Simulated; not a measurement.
# Bi4Ce4Mg2, r2SCAN +U: a self-consistent calculation at fixed positions

Program: an electronic-structure code (development build), plane waves with its own PAW datasets. The cell is a known structure type with other elements put in, then strained and with its atoms displaced. It was generated, and needn't be a real material.

## Input

Lengths are in Å, energies in eV and positions fractional. Keys for the starting density, mixing and convergence are left out.

```yaml
crystal:
  lattice:
    - [8.158532, -0.026799, -0.005739]
    - [-0.026799, 8.137838, -0.003493]
    - [-0.003383, -0.002059, 4.833574]
  atoms:
    - { symbol: Bi, position: [0.377229, 0.878991, 0.006708] }
    - { symbol: Bi, position: [0.147944, 0.376868, 0.03125] }
    - { symbol: Bi, position: [0.615024, 0.133362, 0.047396] }
    - { symbol: Bi, position: [0.909864, 0.630757, 0.988723] }
    - { symbol: Ce, position: [0.165498, 0.684565, 0.461457] }
    - { symbol: Ce, position: [0.318409, 0.163419, 0.495424] }
    - { symbol: Ce, position: [0.813933, 0.307271, 0.47932] }
    - { symbol: Ce, position: [0.705392, 0.841095, 0.530904] }
    - { symbol: Mg, position: [0.018615, 0.006915, 0.963218] }
    - { symbol: Mg, position: [0.503678, 0.494702, 0.969298] }
kpoints:
  mp_grid: { grid: [3, 3, 4], shift: [0.0, 0.0, 0.5] }
magnetization:
  spin_polarized: false
scf:
  occupations: { method: fermi_dirac }
hamiltonian:
  pseudopotentials: { kind: paw }
  xc: r2scan
  hubbard:
    projectors: all-electron-ortho-atomic
    sites: [{ species: Ce, l: f, u_eff: 2.68 }]
basis:
  ecutwfc: 500
```

## Result

- Free energy: -79855.3260 eV per cell, -7985.5326 eV per atom (its zero depends on the PAW datasets)
- Energy extrapolated to zero smearing: -79855.0374 eV per cell
- Valence electrons: 128
- k-points at the start of the run: 18
- Spin: not polarised

Electrons near each atom are the smooth valence density's integral over a sphere (radii in Å: Bi 1.40, Ce 1.40, Mg 1.40). The spheres may overlap, only waves up to 11 Å⁻¹ are summed, and the values aren't ionic charges.

| Atom | Electrons |
|---|---|
| Bi 1 | 13.04 |
| Bi 2 | 13.05 |
| Bi 3 | 13.07 |
| Bi 4 | 13.04 |
| Ce 5 | 9.29 |
| Ce 6 | 9.28 |
| Ce 7 | 9.27 |
| Ce 8 | 9.24 |
| Mg 9 | 8.78 |
| Mg 10 | 8.71 |

Eigenvalues of the Hubbard occupation matrices (for one spin):

- Ce 5 4f: 0.01 0.01 0.01 0.01 0.01 0.01 0.51
- Ce 6 4f: 0.00 0.00 0.01 0.01 0.01 0.01 0.51
- Ce 7 4f: 0.00 0.00 0.01 0.01 0.01 0.01 0.53
- Ce 8 4f: 0.00 0.00 0.01 0.01 0.01 0.01 0.54

Long-wave Fourier components of the smooth valence density, as its integral over the cell times exp(-iG·r), in electrons:

| h k l | d, Å | Re | Im |
|---|---|---|---|
| 1 0 0 | 8.158 | 1.73 | -3.84 |
| 0 1 0 | 8.138 | 3.15 | -1.36 |
| 1 -1 0 | 5.781 | -14.5 | -4.01 |
| 1 1 0 | 5.743 | -12.8 | 6.39 |
| 0 0 1 | 4.834 | 30.3 | -3.38 |
| 1 0 -1 | 4.161 | 0.78 | -5.61 |
| 0 1 -1 | 4.157 | 2.04 | -0.36 |
| 1 0 1 | 4.156 | -3.70 | -3.96 |
| 0 1 1 | 4.154 | -6.89 | 0.64 |
| 2 0 0 | 4.079 | 0.55 | -2.22 |
| 0 2 0 | 4.069 | -0.84 | -0.45 |
| 1 -1 -1 | 3.709 | -1.10 | -10.3 |
| 1 -1 1 | 3.707 | 1.38 | 7.85 |
| 1 1 -1 | 3.701 | -3.51 | -1.35 |

This state isn't known to be the ground state.
